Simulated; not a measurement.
# Hg6Si2O7F, a composed functional: a self-consistent calculation at fixed positions

Program: an electronic-structure code (development build), plane waves with its own PAW datasets. The cell is a crystal's, with a point defect. It was generated, and needn't be a real material.

## Input

Lengths are in Å, energies in eV and positions fractional. Keys for the starting density, mixing and convergence are left out.

```yaml
crystal:
  lattice:
    - [6.133435, 4.00812, -0.004488]
    - [6.136902, -4.013429, -0.001172]
    - [2.31799, 0.001402, -5.808701]
  atoms:
    - { symbol: Hg, position: [0.109601, 0.122228, 0.946798] }
    - { symbol: Hg, position: [0.881208, 0.882781, 0.05084] }
    - { symbol: Hg, position: [0.368151, 0.865443, 0.429208] }
    - { symbol: Hg, position: [0.134398, 0.633292, 0.587885] }
    - { symbol: Hg, position: [0.646221, 0.127838, 0.575027] }
    - { symbol: Hg, position: [0.875911, 0.355014, 0.414479] }
    - { symbol: Si, position: [0.649783, 0.651996, 0.901457] }
    - { symbol: Si, position: [0.34292, 0.353223, 0.103432] }
    - { symbol: O, position: [0.309068, 0.293846, 0.884885] }
    - { symbol: O, position: [0.693428, 0.692879, 0.127148] }
    - { symbol: O, position: [0.472418, 0.157285, 0.267852] }
    - { symbol: O, position: [0.849748, 0.525607, 0.727604] }
    - { symbol: O, position: [0.517627, 0.861017, 0.730365] }
    - { symbol: O, position: [0.143864, 0.479225, 0.26639] }
    - { symbol: O, position: [0.491402, 0.498446, 0.007314] }
    - { symbol: F, position: [0.747861, 0.289247, 0.917355] }
kpoints:
  mp_grid: { grid: [3, 3, 3], shift: [0.0, 0.0, 0.5] }
magnetization:
  spin_polarized: false
scf:
  occupations: { method: fermi_dirac, width: 0.0113 }
  lower_state_search: "off"
hamiltonian:
  pseudopotentials: { kind: paw }
  xc: { exchange: { pbe: 0.67, slater: 0.33 }, correlation: lyp }
basis:
  ecutwfc: 420
```

## Result

- Free energy: -88004.8074 eV per cell, -5500.3005 eV per atom (its zero depends on the PAW datasets)
- Energy extrapolated to zero smearing: -88004.8035 eV per cell
- Valence electrons: 177
- k-points at the start of the run: 14
- Spin: not polarised

Electrons near each atom are the smooth valence density's integral over a sphere (radii in Å: Hg 1.40, Si 1.40, O 0.95, F 0.96). The spheres may overlap, only waves up to 11 Å⁻¹ are summed, and the values aren't ionic charges.

| Atom | Electrons |
|---|---|
| Hg 1 | 18.46 |
| Hg 2 | 18.45 |
| Hg 3 | 18.44 |
| Hg 4 | 18.44 |
| Hg 5 | 18.45 |
| Hg 6 | 18.47 |
| Si 7 | 6.08 |
| Si 8 | 6.95 |
| O 9 | 5.70 |
| O 10 | 5.69 |
| O 11 | 5.72 |
| O 12 | 5.69 |
| O 13 | 5.66 |
| O 14 | 5.72 |
| O 15 | 5.79 |
| F 16 | 6.59 |

Long-wave Fourier components of the smooth valence density, as its integral over the cell times exp(-iG·r), in electrons:

| h k l | d, Å | Re | Im |
|---|---|---|---|
| 0 1 0 | 6.563 | 8.64 | -7.62 |
| 1 0 0 | 6.556 | 11.0 | 7.11 |
| 0 0 1 | 5.808 | -6.95 | 3.44 |
| 1 1 0 | 5.697 | -2.21 | -1.26 |
| 1 1 1 | 5.128 | -5.65 | 3.05 |
| 1 0 1 | 4.899 | 12.7 | 5.81 |
| 0 1 1 | 4.898 | 12.5 | -5.52 |
| 1 -1 0 | 4.011 | -27.2 | 3.03 |
| 0 1 -1 | 3.951 | 6.54 | -6.02 |
| 1 0 -1 | 3.948 | 12.4 | 4.71 |
| 1 2 1 | 3.517 | -6.46 | -5.37 |
| 2 1 1 | 3.516 | -7.48 | 3.82 |
| 1 1 -1 | 3.473 | 7.79 | -3.25 |
| 1 2 0 | 3.434 | -4.66 | -6.12 |

This state isn't known to be the ground state.
